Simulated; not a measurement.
# SiGeCaTl2, r2SCAN: a self-consistent calculation at fixed positions

Program: an electronic-structure code (development build), plane waves with its own PAW datasets. The cell is a crystal's, with a point defect. It was generated, and needn't be a real material.

## Input

Lengths are in Å, energies in eV and positions fractional. Keys for the starting density, mixing and convergence are left out.

```yaml
crystal:
  lattice:
    - [0.028264, 4.611104, 0.054813]
    - [4.796864, 0.028264, -0.096386]
    - [2.536766, 2.249052, -6.06091]
  atoms:
    - { symbol: Si, position: [0.409791, 0.399577, 0.239342] }
    - { symbol: Ge, position: [0.612421, 0.599458, 0.79376] }
    - { symbol: Ca, position: [0.980155, 0.00336, 0.014544] }
    - { symbol: Tl, position: [0.765667, 0.280945, 0.512723] }
    - { symbol: Tl, position: [0.212434, 0.722961, 0.532464] }
kpoints:
  mp_grid: { grid: [4, 4, 3], shift: [0.5, 0.0, 0.5] }
magnetization:
  spin_polarized: false
scf:
  occupations: { method: fermi_dirac }
  lower_state_search: "off"
hamiltonian:
  pseudopotentials: { kind: paw }
  xc: r2scan
basis:
  ecutwfc: 500
```

## Result

- Free energy: -29680.1826 eV per cell, -5936.0365 eV per atom (its zero depends on the PAW datasets)
- Energy extrapolated to zero smearing: -29680.1379 eV per cell
- Valence electrons: 54
- k-points at the start of the run: 24
- Spin: not polarised

Electrons near each atom are the smooth valence density's integral over a sphere (radii in Å: Si 1.40, Ge 1.40, Ca 1.40, Tl 1.40). The spheres may overlap, only waves up to 11 Å⁻¹ are summed, and the values aren't ionic charges.

| Atom | Electrons |
|---|---|
| Si 1 | 3.04 |
| Ge 2 | 12.85 |
| Ca 3 | 8.25 |
| Tl 4 | 11.39 |
| Tl 5 | 11.38 |

Long-wave Fourier components of the smooth valence density, as its integral over the cell times exp(-iG·r), in electrons:

| h k l | d, Å | Re | Im |
|---|---|---|---|
| 0 0 1 | 6.035 | -9.77 | 11.5 |
| 0 1 1 | 4.519 | -1.20 | -6.63 |
| 0 1 0 | 4.394 | -7.52 | 5.32 |
| 1 0 0 | 4.341 | -0.55 | 7.39 |
| 1 0 1 | 4.272 | -5.78 | -4.21 |
| 1 1 1 | 3.344 | 2.69 | 0.58 |
| 1 -1 0 | 3.302 | 2.06 | -1.27 |
| 0 1 2 | 3.146 | 9.54 | -9.27 |
| 1 0 -1 | 3.068 | 7.01 | 8.48 |
| 0 1 -1 | 3.022 | 12.7 | 9.05 |
| 0 0 2 | 3.018 | 9.40 | 0.04 |
| 1 0 2 | 2.996 | 9.92 | -8.98 |
| 1 -1 -1 | 2.954 | 20.5 | -4.14 |
| 1 1 2 | 2.939 | 21.0 | 4.76 |

This state isn't known to be the ground state.
